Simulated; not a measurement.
# F11Hf2VNa, PBE: a self-consistent calculation at fixed positions

Program: an electronic-structure code (development build), plane waves with its own PAW datasets. The cell is strained, with displaced atoms. It was generated, and needn't be a real material.

## Input

Lengths are in Å, energies in eV and positions fractional. Keys for the starting density, mixing and convergence are left out.

```yaml
crystal:
  lattice:
    - [4.544663, 3.37877, 0.066332]
    - [4.631545, -3.495807, -0.061584]
    - [3.426364, -0.175224, -6.952279]
  atoms:
    - { symbol: F, position: [0.248736, 0.281721, 0.893259] }
    - { symbol: F, position: [0.731306, 0.732588, 0.120489] }
    - { symbol: Hf, position: [0.508125, 0.504065, 0.762983] }
    - { symbol: Hf, position: [0.487661, 0.484198, 0.239185] }
    - { symbol: V, position: [0.003729, 0.005506, 0.491584] }
    - { symbol: F, position: [0.494068, 0.503037, 0.500296] }
    - { symbol: F, position: [0.223345, 0.815632, 0.691414] }
    - { symbol: F, position: [0.20688, 0.750706, 0.312498] }
    - { symbol: F, position: [0.77795, 0.189362, 0.308186] }
    - { symbol: F, position: [0.80132, 0.221673, 0.695398] }
    - { symbol: F, position: [0.333872, 0.667855, 0.003643] }
    - { symbol: F, position: [0.672317, 0.320585, 0.004985] }
    - { symbol: Na, position: [0.009706, 0.998212, 0.001293] }
    - { symbol: F, position: [0.255616, 0.264346, 0.346456] }
    - { symbol: F, position: [0.739255, 0.750718, 0.659873] }
kpoints:
  mp_grid: { grid: [4, 4, 3], shift: [0.5, 0.5, 0.0] }
magnetization:
  spin_polarized: false
scf:
  occupations: { method: fermi_dirac }
  lower_state_search: "off"
hamiltonian:
  pseudopotentials: { kind: paw }
  xc: pbe
basis:
  ecutwfc: 420
```

## Result

- Free energy: -44751.7428 eV per cell, -2983.4495 eV per atom (its zero depends on the PAW datasets)
- Energy extrapolated to zero smearing: -44751.5420 eV per cell
- Valence electrons: 151
- k-points at the start of the run: 24
- Spin: not polarised

Electrons near each atom are the smooth valence density's integral over a sphere (radii in Å: F 0.96, Hf 1.40, V 1.40, Na 1.40). The spheres may overlap, only waves up to 11 Å⁻¹ are summed, and the values aren't ionic charges.

| Atom | Electrons |
|---|---|
| F 1 | 6.74 |
| F 2 | 6.73 |
| Hf 3 | 24.29 |
| Hf 4 | 24.63 |
| V 5 | 12.00 |
| F 6 | 6.79 |
| F 7 | 6.74 |
| F 8 | 6.76 |
| F 9 | 6.76 |
| F 10 | 6.73 |
| F 11 | 6.77 |
| F 12 | 6.76 |
| Na 13 | 8.38 |
| F 14 | 6.82 |
| F 15 | 6.75 |

Long-wave Fourier components of the smooth valence density, as its integral over the cell times exp(-iG·r), in electrons:

| h k l | d, Å | Re | Im |
|---|---|---|---|
| 0 0 1 | 6.950 | 0.07 | -1.24 |
| 0 1 0 | 5.291 | -34.1 | -1.78 |
| 1 0 0 | 5.258 | -33.4 | -1.54 |
| 0 1 1 | 5.036 | -13.2 | 0.50 |
| 1 0 1 | 4.822 | -12.7 | 0.51 |
| 1 1 1 | 4.523 | 4.94 | -0.43 |
| 1 1 0 | 4.116 | 75.5 | 2.07 |
| 1 0 -1 | 3.760 | -2.90 | 0.04 |
| 0 1 -1 | 3.691 | -3.94 | -1.25 |
| 1 1 2 | 3.533 | -23.5 | -1.61 |
| 0 0 2 | 3.475 | -23.8 | 1.10 |
| 0 1 2 | 3.439 | 58.5 | -1.12 |
| 1 -1 0 | 3.435 | 55.3 | 2.51 |
| 1 0 2 | 3.310 | 58.2 | -0.46 |

This state isn't known to be the ground state.
